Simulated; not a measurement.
# Li4P2Cu2, PBE: a self-consistent calculation at fixed positions

Program: an electronic-structure code (development build), plane waves with its own PAW datasets. The cell is disordered. It was generated, and needn't be a real material.

## Input

Lengths are in Å, energies in eV and positions fractional. Keys for the starting density, mixing and convergence are left out.

```yaml
crystal:
  lattice:
    - [4.692947, -0.830184, -0.249283]
    - [-0.08823, 5.628237, 0.512579]
    - [-0.337824, 0.298837, 4.356101]
  atoms:
    - { symbol: Li, position: [0.017911, 0.202612, 0.874805] }
    - { symbol: Li, position: [0.861815, 0.352096, 0.320765] }
    - { symbol: Li, position: [0.497775, 0.078384, 0.942861] }
    - { symbol: Li, position: [0.343764, 0.237872, 0.387069] }
    - { symbol: P, position: [0.041403, 0.749248, 0.467324] }
    - { symbol: P, position: [0.651314, 0.947639, 0.50878] }
    - { symbol: Cu, position: [0.365434, 0.61638, 0.887502] }
    - { symbol: Cu, position: [0.898035, 0.743517, 0.949884] }
kpoints:
  mp_grid: { grid: [4, 4, 4], shift: [0.0, 0.5, 0.0] }
magnetization:
  spin_polarized: false
scf:
  occupations: { method: fermi_dirac }
  lower_state_search: "off"
hamiltonian:
  pseudopotentials: { kind: paw }
  xc: pbe
basis:
  ecutwfc: 420
```

## Result

- Free energy: -15580.3308 eV per cell, -1947.5413 eV per atom (its zero depends on the PAW datasets)
- Energy extrapolated to zero smearing: -15580.3001 eV per cell
- Valence electrons: 60
- k-points at the start of the run: 32
- Spin: not polarised

Electrons near each atom are the smooth valence density's integral over a sphere (radii in Å: Li 1.40, P 1.39, Cu 1.40). The spheres may overlap, only waves up to 11 Å⁻¹ are summed, and the values aren't ionic charges.

| Atom | Electrons |
|---|---|
| Li 1 | 2.86 |
| Li 2 | 3.04 |
| Li 3 | 2.95 |
| Li 4 | 2.85 |
| P 5 | 4.60 |
| P 6 | 4.62 |
| Cu 7 | 18.51 |
| Cu 8 | 18.85 |

Long-wave Fourier components of the smooth valence density, as the integral over the cell of the density times exp(-iG·r), in electrons:

| h k l | d, Å | Re | Im |
|---|---|---|---|
| 0 1 0 | 5.494 | -8.58 | 25.9 |
| 1 0 0 | 4.653 | 3.69 | -1.13 |
| 0 0 1 | 4.296 | 23.3 | 14.2 |
| 1 -1 0 | 3.903 | 5.96 | 2.55 |
| 0 1 1 | 3.633 | -21.7 | 14.0 |
| 1 0 -1 | 3.349 | -1.87 | 2.13 |
| 1 1 0 | 3.279 | 1.69 | 14.9 |
| 1 -1 -1 | 3.210 | 15.9 | -2.53 |
| 0 1 -1 | 3.180 | 3.04 | 24.5 |
| 1 0 1 | 2.993 | 7.53 | -3.52 |
| 0 2 0 | 2.747 | -15.2 | -15.2 |
| 1 -1 1 | 2.648 | -0.30 | 3.70 |
| 1 1 1 | 2.609 | -1.63 | 15.4 |
| 1 1 -1 | 2.604 | 6.67 | 2.71 |

This state isn't known to be the ground state.
